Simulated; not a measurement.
# Co4Tb2, PBE: a self-consistent calculation at fixed positions

Program: an electronic-structure code (development build), plane waves with its own PAW datasets. The cell is a known structure type with other elements put in, at an estimated volume. It was generated, and needn't be a real material.

## Input

Lengths are in Å, energies in eV and positions fractional. Keys for the starting density, mixing and convergence are left out.

```yaml
crystal:
  lattice:
    - [0.0, 3.613859, 3.613859]
    - [3.613859, 0.0, 3.613859]
    - [3.613859, 3.613859, 0.0]
  atoms:
    - { symbol: Co, position: [0.625, 0.625, 0.625] }
    - { symbol: Co, position: [0.125, 0.625, 0.625] }
    - { symbol: Co, position: [0.625, 0.625, 0.125] }
    - { symbol: Co, position: [0.625, 0.125, 0.625] }
    - { symbol: Tb, position: [0.0, 0.0, 0.0] }
    - { symbol: Tb, position: [0.25, 0.25, 0.25] }
kpoints:
  mp_grid: { grid: [4, 4, 4], shift: [0.0, 0.0, 0.0] }
magnetization:
  spin_polarized: false
scf:
  occupations: { method: cold, width: 0.1834 }
  lower_state_search: "off"
hamiltonian:
  pseudopotentials: { kind: paw }
  xc: pbe
basis:
  ecutwfc: 420
```

## Result

- Free energy: -40381.8677 eV per cell, -6730.3113 eV per atom (its zero depends on the PAW datasets)
- Energy extrapolated to zero smearing: -40381.7966 eV per cell
- Valence electrons: 106
- k-points at the start of the run: 8
- Spin: not polarised

Electrons near each atom are the smooth valence density's integral over a sphere (radii in Å: Co 1.39, Tb 1.40). The spheres may overlap, only waves up to 11 Å⁻¹ are summed, and the values aren't ionic charges.

| Atom | Electrons |
|---|---|
| Co 1 | 16.75 |
| Co 2 | 16.75 |
| Co 3 | 16.75 |
| Co 4 | 16.75 |
| Tb 5 | 17.09 |
| Tb 6 | 17.09 |

Long-wave Fourier components of the smooth valence density, as its integral over the cell times exp(-iG·r), in electrons:

| h k l | d, Å | Re | Im |
|---|---|---|---|
| 0 1 0 | 4.173 | -6.08 | 6.08 |
| 1 0 0 | 4.173 | -6.08 | 6.08 |
| 0 0 1 | 4.173 | -6.08 | 6.08 |
| 1 1 1 | 4.173 | -6.08 | -6.08 |
| 0 1 -1 | 2.555 | 20.2 | 0.00 |
| 1 0 -1 | 2.555 | 20.2 | 0.00 |
| 1 2 1 | 2.555 | 20.2 | 0.00 |
| 1 -1 0 | 2.555 | 20.2 | 0.00 |
| 2 1 1 | 2.555 | 20.2 | 0.00 |
| 1 1 2 | 2.555 | 20.2 | 0.00 |
| 1 2 0 | 2.179 | 23.1 | 23.1 |
| 2 1 0 | 2.179 | 23.1 | 23.1 |
| 2 2 1 | 2.179 | 23.1 | -23.1 |
| 0 2 1 | 2.179 | 23.1 | 23.1 |

This state isn't known to be the ground state.
